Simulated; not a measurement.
# Na2Rh4O8, r2SCAN: a self-consistent calculation at fixed positions

Program: an electronic-structure code (development build), plane waves with its own PAW datasets. The cell is a known structure type with other elements put in, at an estimated volume. It was generated, and needn't be a real material.

## Input

Lengths are in Å, energies in eV and positions fractional. Keys for the starting density, mixing and convergence are left out.

```yaml
crystal:
  lattice:
    - [0.0, 4.142116, 4.142116]
    - [4.142116, 0.0, 4.142116]
    - [4.142116, 4.142116, 0.0]
  atoms:
    - { symbol: Na, position: [0.125, 0.125, 0.125] }
    - { symbol: Na, position: [0.875, 0.875, 0.875] }
    - { symbol: Rh, position: [0.5, 0.5, 0.5] }
    - { symbol: Rh, position: [0.0, 0.5, 0.5] }
    - { symbol: Rh, position: [0.5, 0.5, 0.0] }
    - { symbol: Rh, position: [0.5, 0.0, 0.5] }
    - { symbol: O, position: [0.2633, 0.2633, 0.2633] }
    - { symbol: O, position: [0.2899, 0.7367, 0.7367] }
    - { symbol: O, position: [0.2633, 0.2633, 0.7101] }
    - { symbol: O, position: [0.7367, 0.2899, 0.7367] }
    - { symbol: O, position: [0.7101, 0.2633, 0.2633] }
    - { symbol: O, position: [0.7367, 0.7367, 0.7367] }
    - { symbol: O, position: [0.2633, 0.7101, 0.2633] }
    - { symbol: O, position: [0.7367, 0.7367, 0.2899] }
kpoints:
  mp_grid: { grid: [4, 4, 4], shift: [0.0, 0.0, 0.0] }
magnetization:
  spin_polarized: false
scf:
  occupations: { method: fermi_dirac }
  lower_state_search: "off"
hamiltonian:
  pseudopotentials: { kind: paw }
  xc: r2scan
basis:
  ecutwfc: 500
```

## Result

- Free energy: -33179.9332 eV per cell, -2369.9952 eV per atom (its zero depends on the PAW datasets)
- Energy extrapolated to zero smearing: -33179.7679 eV per cell
- Valence electrons: 134
- k-points at the start of the run: 8
- Spin: not polarised

Electrons near each atom are the smooth valence density's integral over a sphere (radii in Å: Na 1.40, Rh 1.40, O 0.95). The spheres may overlap, only waves up to 11 Å⁻¹ are summed, and the values aren't ionic charges.

| Atom | Electrons |
|---|---|
| Na 1 | 9.30 |
| Na 2 | 9.30 |
| Rh 3 | 17.20 |
| Rh 4 | 17.20 |
| Rh 5 | 17.20 |
| Rh 6 | 17.20 |
| O 7 | 5.82 |
| O 8 | 5.82 |
| O 9 | 5.82 |
| O 10 | 5.82 |
| O 11 | 5.82 |
| O 12 | 5.82 |
| O 13 | 5.82 |
| O 14 | 5.82 |

Long-wave Fourier components of the smooth valence density, as its integral over the cell times exp(-iG·r), in electrons:

| h k l | d, Å | Re | Im |
|---|---|---|---|
| 0 0 1 | 4.783 | -21.9 | 0.00 |
| 0 1 0 | 4.783 | -21.9 | 0.00 |
| 1 0 0 | 4.783 | -21.9 | 0.00 |
| 1 1 1 | 4.783 | 21.9 | 0.00 |
| 1 2 1 | 2.929 | -14.2 | 0.00 |
| 2 1 1 | 2.929 | -14.2 | 0.00 |
| 0 1 -1 | 2.929 | 14.2 | 0.00 |
| 1 0 -1 | 2.929 | 14.2 | 0.00 |
| 1 1 2 | 2.929 | -14.2 | 0.00 |
| 1 -1 0 | 2.929 | 14.2 | 0.00 |
| 0 1 2 | 2.498 | -25.3 | 0.00 |
| 0 2 1 | 2.498 | -25.3 | 0.00 |
| 1 0 2 | 2.498 | -25.3 | 0.00 |
| 1 1 -1 | 2.498 | 25.3 | 0.00 |

This state isn't known to be the ground state.
